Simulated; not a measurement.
# FeO3Y, PBE +U: a self-consistent calculation at fixed positions

Program: an electronic-structure code (development build), plane waves with its own PAW datasets. The cell is a known structure type with other elements put in, at an estimated volume. It was generated, and needn't be a real material.

## Input

Lengths are in Å, energies in eV and positions fractional. Keys for the starting density, mixing and convergence are left out.

```yaml
crystal:
  lattice:
    - [3.9579516, 0.0, 0.0]
    - [0.0, 3.9579516, 0.0]
    - [0.0, 0.0, 3.9579516]
  atoms:
    - { symbol: Fe, position: [0.0, 0.0, 0.0], spin: 5.0 }
    - { symbol: O, position: [0.5, 0.0, 0.0] }
    - { symbol: O, position: [0.0, 0.5, 0.0] }
    - { symbol: O, position: [0.0, 0.0, 0.5] }
    - { symbol: "Y", position: [0.5, 0.5, 0.5] }
kpoints:
  mp_grid: { grid: [5, 5, 5], shift: [0.0, 0.0, 0.0] }
magnetization:
  spin_polarized: true
scf:
  occupations: { method: fermi_dirac, width: 0.0139 }
hamiltonian:
  pseudopotentials: { kind: paw }
  xc: pbe
  hubbard:
    projectors: all-electron-ortho-atomic
    sites: [{ species: Fe, l: d, u_eff: 6.15 }]
basis:
  ecutwfc: 420
```

## Result

- Free energy: -10031.7254 eV per cell, -2006.3451 eV per atom (its zero depends on the PAW datasets)
- Energy extrapolated to zero smearing: -10031.7254 eV per cell
- Valence electrons: 45
- k-points at the start of the run: 10
- Spin: collinear
- Total spin moment of the cell: about 5.0 μB

Electrons near each atom are the smooth valence density's integral over a sphere (radii in Å: Fe 1.40, O 0.95, Y 1.40). The spheres may overlap, only waves up to 11 Å⁻¹ are summed, and the values aren't ionic charges. The spin moments are the program's own, from other spheres that don't overlap.

| Atom | Electrons | Spin moment, μB |
|---|---|---|
| Fe 1 | 16.05 | 4.03 |
| O 2 | 5.69 | 0.18 |
| O 3 | 5.69 | 0.18 |
| O 4 | 5.69 | 0.18 |
| Y 5 | 8.50 | 0.00 |

Eigenvalues of the Hubbard occupation matrices (spin up; spin down):

- Fe 1 3d: 0.99 0.99 1.00 1.00 1.00; 0.08 0.08 0.08 0.24 0.24

Long-wave Fourier components of the smooth valence density, as the integral over the cell of the density times exp(-iG·r), in electrons:

| h k l | d, Å | Re | Im |
|---|---|---|---|
| 0 0 1 | 3.958 | 11.2 | 0.00 |
| 0 1 0 | 3.958 | 11.2 | 0.00 |
| 1 0 0 | 3.958 | 11.2 | 0.00 |
| 0 1 1 | 2.799 | 11.1 | 0.00 |
| 0 1 -1 | 2.799 | 11.1 | 0.00 |
| 1 0 1 | 2.799 | 11.1 | 0.00 |
| 1 0 -1 | 2.799 | 11.1 | 0.00 |
| 1 1 0 | 2.799 | 11.1 | 0.00 |
| 1 -1 0 | 2.799 | 11.1 | 0.00 |
| 1 1 1 | 2.285 | -5.06 | 0.00 |
| 1 1 -1 | 2.285 | -5.06 | 0.00 |
| 1 -1 1 | 2.285 | -5.06 | 0.00 |
| 1 -1 -1 | 2.285 | -5.06 | 0.00 |
| 0 0 2 | 1.979 | 19.9 | 0.00 |

This state isn't known to be the ground state.
